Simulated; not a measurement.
# Li2PdO2, HSE06: a self-consistent calculation at fixed positions

Program: an electronic-structure code (development build), plane waves with its own PAW datasets. The cell is a known structure type with other elements put in, at an estimated volume. It was generated, and needn't be a real material.

## Input

Lengths are in Å, energies in eV and positions fractional. Keys for the starting density, mixing and convergence are left out.

```yaml
crystal:
  lattice:
    - [0.0, 2.89841849, 0.0]
    - [3.70712839, 0.0, 0.0]
    - [1.85356419, 1.44920925, -4.75478738]
  atoms:
    - { symbol: Li, position: [0.2869, 0.7869, 0.4262] }
    - { symbol: Li, position: [0.7131, 0.2131, 0.5738] }
    - { symbol: Pd, position: [0.0, 0.5, 0.0], spin: 1.0 }
    - { symbol: O, position: [0.3578, 0.3578, 0.2844] }
    - { symbol: O, position: [0.6422, 0.6422, 0.7156] }
kpoints:
  mp_grid: { grid: [4, 3, 2], shift: [0, 0, 0] }
magnetization:
  spin_polarized: true
scf:
  occupations: { method: fermi_dirac }
hamiltonian:
  pseudopotentials: { kind: paw }
  xc: hse06
basis:
  ecutwfc: 420
```

## Result

The hybrid ran on the mesh above. Its free energy and density were then corrected to a 6×5×4 mesh, by adding the change that a PBE run showed between the two meshes.

- Free energy: -8521.2254 eV per cell, -1704.2451 eV per atom (its zero depends on the PAW datasets)
- Valence electrons: 36
- k-points at the start of the run: 14
- Spin: collinear, with every site's spin moment under 0.01 μB

Electrons near each atom are the smooth valence density's integral over a sphere (radii in Å: Li 1.40, Pd 1.40, O 0.95). The spheres may overlap, only waves up to 11 Å⁻¹ are summed, and the values aren't ionic charges.

| Atom | Electrons |
|---|---|
| Li 1 | 3.66 |
| Li 2 | 3.66 |
| Pd 3 | 17.84 |
| O 4 | 5.79 |
| O 5 | 5.79 |

Long-wave Fourier components of the smooth valence density, as its integral over the cell times exp(-iG·r), in electrons:

| h k l | d, Å | Re | Im |
|---|---|---|---|
| 0 0 1 | 4.755 | 8.33 | 0.00 |
| 0 1 0 | 3.454 | -17.9 | 0.00 |
| 0 1 1 | 3.454 | -17.9 | 0.00 |
| 1 0 0 | 2.772 | 4.74 | 0.00 |
| 1 0 1 | 2.772 | 4.74 | 0.00 |
| 0 1 2 | 2.409 | -4.69 | 0.00 |
| 0 1 -1 | 2.409 | -4.69 | 0.00 |
| 0 0 2 | 2.377 | 4.70 | 0.00 |
| 1 -1 0 | 2.283 | -4.97 | 0.00 |
| 1 1 1 | 2.283 | -4.98 | 0.00 |
| 1 0 2 | 2.139 | 16.4 | 0.00 |
| 1 0 -1 | 2.139 | 16.4 | 0.00 |
| 1 -1 -1 | 2.058 | -6.41 | 0.00 |
| 1 1 0 | 2.058 | -6.41 | 0.00 |

This state isn't known to be the ground state.
